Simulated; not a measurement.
# VRb2Cl6, PBE +U: a self-consistent calculation at fixed positions

Program: an electronic-structure code (development build), plane waves with its own PAW datasets. The cell is a known structure type with other elements put in, at an estimated volume. It was generated, and needn't be a real material.

## Input

Lengths are in Å, energies in eV and positions fractional. Keys for the starting density, mixing and convergence are left out.

```yaml
crystal:
  lattice:
    - [0.0, 5.11942769, 5.11942769]
    - [5.11942769, 0.0, 5.11942769]
    - [5.11942769, 5.11942769, 0.0]
  atoms:
    - { symbol: V, position: [0.0, 0.0, 0.0], spin: 2.0 }
    - { symbol: Rb, position: [0.25, 0.25, 0.25] }
    - { symbol: Rb, position: [0.75, 0.75, 0.75] }
    - { symbol: Cl, position: [0.769128941, 0.230871059, 0.230871059] }
    - { symbol: Cl, position: [0.230871059, 0.769128941, 0.769128941] }
    - { symbol: Cl, position: [0.230871059, 0.769128941, 0.230871059] }
    - { symbol: Cl, position: [0.769128941, 0.230871059, 0.769128941] }
    - { symbol: Cl, position: [0.230871059, 0.230871059, 0.769128941] }
    - { symbol: Cl, position: [0.769128941, 0.769128941, 0.230871059] }
kpoints:
  mp_grid: { grid: [3, 3, 3], shift: [0.0, 0.0, 0.0] }
magnetization:
  spin_polarized: true
scf:
  occupations: { method: fermi_dirac, width: 0.0824 }
hamiltonian:
  pseudopotentials: { kind: paw }
  xc: pbe
  hubbard:
    sites: [{ species: V, l: d, u_eff: 2.35 }]
    projectors: all-electron-ortho-atomic
basis:
  ecutwfc: 420
```

## Result

- Free energy: -15936.2310 eV per cell, -1770.6923 eV per atom (its zero depends on the PAW datasets)
- Energy extrapolated to zero smearing: -15936.2307 eV per cell
- Valence electrons: 73
- k-points at the start of the run: 14 (the crystal's symmetry wasn't imposed)
- Spin: collinear
- Total spin moment of the cell: about 1.0 μB

Electrons near each atom are the smooth valence density's integral over a sphere (radii in Å: V 1.40, Rb 1.40, Cl 1.28). The spheres may overlap, only waves up to 11 Å⁻¹ are summed, and the values aren't ionic charges. The spin moments are the program's own, from other spheres that don't overlap.

| Atom | Electrons | Spin moment, μB |
|---|---|---|
| V 1 | 12.08 | 0.99 |
| Rb 2 | 7.43 | 0.00 |
| Rb 3 | 7.43 | 0.00 |
| Cl 4 | 6.20 | -0.02 |
| Cl 5 | 6.20 | -0.02 |
| Cl 6 | 6.21 | -0.01 |
| Cl 7 | 6.21 | -0.01 |
| Cl 8 | 6.20 | -0.02 |
| Cl 9 | 6.20 | -0.02 |

Eigenvalues of the Hubbard occupation matrices (spin up; spin down):

- V 1 3d: 0.19 0.20 0.41 0.43 0.99; 0.10 0.14 0.15 0.35 0.36

Long-wave Fourier components of the smooth valence density, as its integral over the cell times exp(-iG·r), in electrons:

| h k l | d, Å | Re | Im |
|---|---|---|---|
| 0 0 1 | 5.911 | 15.4 | 0.00 |
| 0 1 0 | 5.911 | 15.4 | 0.00 |
| 1 0 0 | 5.911 | 15.4 | 0.00 |
| 1 1 1 | 5.911 | 15.4 | 0.00 |
| 0 1 1 | 5.119 | 9.07 | 0.00 |
| 1 0 1 | 5.119 | 8.97 | 0.00 |
| 1 1 0 | 5.119 | 9.07 | 0.00 |
| 1 2 1 | 3.620 | 11.0 | 0.00 |
| 2 1 1 | 3.620 | 11.0 | 0.00 |
| 0 1 -1 | 3.620 | 11.0 | 0.00 |
| 1 0 -1 | 3.620 | 11.1 | 0.00 |
| 1 1 2 | 3.620 | 11.0 | 0.00 |
| 1 -1 0 | 3.620 | 11.0 | 0.00 |
| 0 1 2 | 3.087 | 7.46 | 0.00 |

This state isn't known to be the ground state.
